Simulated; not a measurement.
# Ag2O2Ni, a composed functional: a self-consistent calculation at fixed positions

Program: an electronic-structure code (development build), plane waves with its own PAW datasets. The cell is strained, with displaced atoms. It was generated, and needn't be a real material.

## Input

Lengths are in Å, energies in eV and positions fractional. Keys for the starting density, mixing and convergence are left out.

```yaml
crystal:
  lattice:
    - [2.933667, -0.021063, -0.001939]
    - [-1.485075, 2.592174, 0.007553]
    - [-1.478257, 0.892021, 8.291259]
  atoms:
    - { symbol: Ag, position: [0.203526, 0.75479, 0.633979] }
    - { symbol: Ag, position: [0.766133, 0.174405, 0.363012] }
    - { symbol: O, position: [0.339935, 0.625281, 0.127296] }
    - { symbol: O, position: [0.632563, 0.399322, 0.870134] }
    - { symbol: Ni, position: [0.012162, 0.016343, 0.999696] }
kpoints:
  mp_grid: { grid: [7, 7, 2], shift: [0.0, 0.0, 0.0] }
magnetization:
  spin_polarized: false
scf:
  occupations: { method: cold, width: 0.2925 }
  lower_state_search: "off"
hamiltonian:
  pseudopotentials: { kind: paw }
  xc: { exchange: slater, correlation: pbe }
basis:
  ecutwfc: 420
```

## Result

- Free energy: -21644.4448 eV per cell, -4328.8890 eV per atom (its zero depends on the PAW datasets)
- Energy extrapolated to zero smearing: -21644.4329 eV per cell
- Valence electrons: 68
- k-points at the start of the run: 50
- Spin: not polarised

Electrons near each atom are the smooth valence density's integral over a sphere (radii in Å: Ag 1.40, O 0.95, Ni 1.38). The spheres may overlap, only waves up to 11 Å⁻¹ are summed, and the values aren't ionic charges.

| Atom | Electrons |
|---|---|
| Ag 1 | 17.96 |
| Ag 2 | 17.96 |
| O 3 | 5.46 |
| O 4 | 5.45 |
| Ni 5 | 18.08 |

Long-wave Fourier components of the smooth valence density, as the integral over the cell of the density times exp(-iG·r), in electrons:

| h k l | d, Å | Re | Im |
|---|---|---|---|
| 0 0 1 | 8.288 | 1.57 | -0.12 |
| 0 0 2 | 4.144 | 10.9 | -0.02 |
| 0 0 3 | 2.763 | 26.2 | 0.48 |
| 0 1 0 | 2.566 | 11.9 | 0.41 |
| 1 -1 -1 | 2.554 | 12.4 | -1.41 |
| 0 1 1 | 2.530 | -7.11 | -5.67 |
| 1 0 0 | 2.522 | 11.9 | -0.93 |
| 1 -1 0 | 2.511 | -7.54 | 2.72 |
| 1 0 -1 | 2.483 | -5.21 | -2.44 |
| 0 1 -1 | 2.380 | 15.9 | 1.81 |
| 1 -1 -2 | 2.375 | 15.9 | -2.42 |
| 1 0 1 | 2.349 | 16.9 | -0.26 |
| 0 1 2 | 2.296 | 34.0 | 2.96 |
| 1 -1 1 | 2.277 | 33.9 | -1.00 |

This state isn't known to be the ground state. Spin polarisation was switched off, and a magnetic state may lie much lower.
